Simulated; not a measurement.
# Cu8La7Se8O8, r2SCAN: a self-consistent calculation at fixed positions

Program: an electronic-structure code (development build), plane waves with its own PAW datasets. The cell is a crystal's, with a point defect. It was generated, and needn't be a real material. It carries a charge of +1 e.

## Input

Lengths are in Å, energies in eV and positions fractional. Keys for the starting density, mixing and convergence are left out.

```yaml
crystal:
  lattice:
    - [8.106647, 0.054085, -0.067839]
    - [0.054085, 8.028414, -0.074443]
    - [-0.07337, -0.080513, 8.68366]
  atoms:
    - { symbol: Cu, position: [0.128164, 0.373593, 0.497585] }
    - { symbol: Cu, position: [0.145928, 0.874841, 0.49153] }
    - { symbol: Cu, position: [0.618568, 0.359705, 0.505482] }
    - { symbol: Cu, position: [0.623237, 0.869923, 0.507241] }
    - { symbol: Cu, position: [0.388193, 0.120912, 0.513275] }
    - { symbol: Cu, position: [0.365668, 0.630055, 0.495527] }
    - { symbol: Cu, position: [0.871111, 0.124317, 0.495728] }
    - { symbol: Cu, position: [0.865267, 0.629208, 0.502108] }
    - { symbol: La, position: [0.133376, 0.628811, 0.138636] }
    - { symbol: La, position: [0.627031, 0.123812, 0.133011] }
    - { symbol: La, position: [0.611245, 0.624256, 0.135735] }
    - { symbol: La, position: [0.369056, 0.361789, 0.866862] }
    - { symbol: La, position: [0.370946, 0.877165, 0.851726] }
    - { symbol: La, position: [0.869594, 0.348031, 0.873434] }
    - { symbol: La, position: [0.866354, 0.869303, 0.869401] }
    - { symbol: Se, position: [0.12323, 0.124022, 0.668408] }
    - { symbol: Se, position: [0.123095, 0.621548, 0.67636] }
    - { symbol: Se, position: [0.61928, 0.117785, 0.678992] }
    - { symbol: Se, position: [0.619856, 0.631851, 0.660401] }
    - { symbol: Se, position: [0.3652, 0.374866, 0.324512] }
    - { symbol: Se, position: [0.362488, 0.878518, 0.317538] }
    - { symbol: Se, position: [0.884848, 0.373418, 0.349657] }
    - { symbol: Se, position: [0.867592, 0.887874, 0.338397] }
    - { symbol: O, position: [0.128162, 0.368866, 0.003791] }
    - { symbol: O, position: [0.132235, 0.870172, 0.00822] }
    - { symbol: O, position: [0.633621, 0.362044, 0.99184] }
    - { symbol: O, position: [0.643948, 0.86157, 0.997258] }
    - { symbol: O, position: [0.373814, 0.114343, 0.999217] }
    - { symbol: O, position: [0.373796, 0.620864, 0.002791] }
    - { symbol: O, position: [0.88736, 0.113332, 0.995625] }
    - { symbol: O, position: [0.873884, 0.636039, 0.999241] }
kpoints:
  mp_grid: { grid: [3, 3, 2], shift: [0.5, 0.5, 0.5] }
magnetization:
  spin_polarized: false
scf:
  occupations: { method: fermi_dirac }
  lower_state_search: "off"
hamiltonian:
  pseudopotentials: { kind: paw }
  xc: r2scan
total_charge: 1
basis:
  ecutwfc: 500
```

## Result

- Free energy: -145325.0518 eV per cell, -4687.9049 eV per atom (its zero depends on the PAW datasets)
- Energy extrapolated to zero smearing: -145324.7880 eV per cell
- Valence electrons: 404
- k-points at the start of the run: 9
- Spin: not polarised

Electrons near each atom are the smooth valence density's integral over a sphere (radii in Å: Cu 1.40, La 1.40, Se 1.40, O 0.95). The spheres may overlap, only waves up to 11 Å⁻¹ are summed, and the values aren't ionic charges.

| Atom | Electrons |
|---|---|
| Cu 1 | 18.54 |
| Cu 2 | 18.52 |
| Cu 3 | 18.45 |
| Cu 4 | 18.56 |
| Cu 5 | 18.52 |
| Cu 6 | 18.50 |
| Cu 7 | 18.57 |
| Cu 8 | 18.50 |
| La 9 | 8.35 |
| La 10 | 8.28 |
| La 11 | 8.29 |
| La 12 | 8.32 |
| La 13 | 8.28 |
| La 14 | 8.40 |
| La 15 | 8.49 |
| Se 16 | 15.15 |
| Se 17 | 15.11 |
| Se 18 | 15.23 |
| Se 19 | 15.18 |
| Se 20 | 15.09 |
| Se 21 | 15.11 |
| Se 22 | 15.15 |
| Se 23 | 15.12 |
| O 24 | 5.65 |
| O 25 | 5.63 |
| O 26 | 5.80 |
| O 27 | 5.80 |
| O 28 | 5.68 |
| O 29 | 5.78 |
| O 30 | 5.71 |
| O 31 | 5.74 |

Long-wave Fourier components of the smooth valence density, as the integral over the cell of the density times exp(-iG·r), in electrons:

| h k l | d, Å | Re | Im |
|---|---|---|---|
| 0 0 1 | 8.682 | -114 | 8.67 |
| 1 0 0 | 8.105 | -9.36 | 2.59 |
| 0 1 0 | 8.027 | 0.22 | 5.77 |
| 1 0 -1 | 5.974 | -1.50 | 2.51 |
| 0 1 -1 | 5.949 | -9.41 | -2.36 |
| 1 0 1 | 5.876 | -1.87 | 3.99 |
| 0 1 1 | 5.840 | 2.30 | 9.01 |
| 1 1 0 | 5.741 | -0.76 | 9.06 |
| 1 -1 0 | 5.666 | -11.1 | 5.41 |
| 1 1 -1 | 4.845 | -2.61 | 12.1 |
| 1 -1 1 | 4.748 | 2.84 | 2.17 |
| 1 -1 -1 | 4.742 | -2.66 | -5.01 |
| 1 1 1 | 4.735 | 6.29 | 1.20 |
| 0 0 2 | 4.341 | 114 | 5.57 |

This state isn't known to be the ground state.
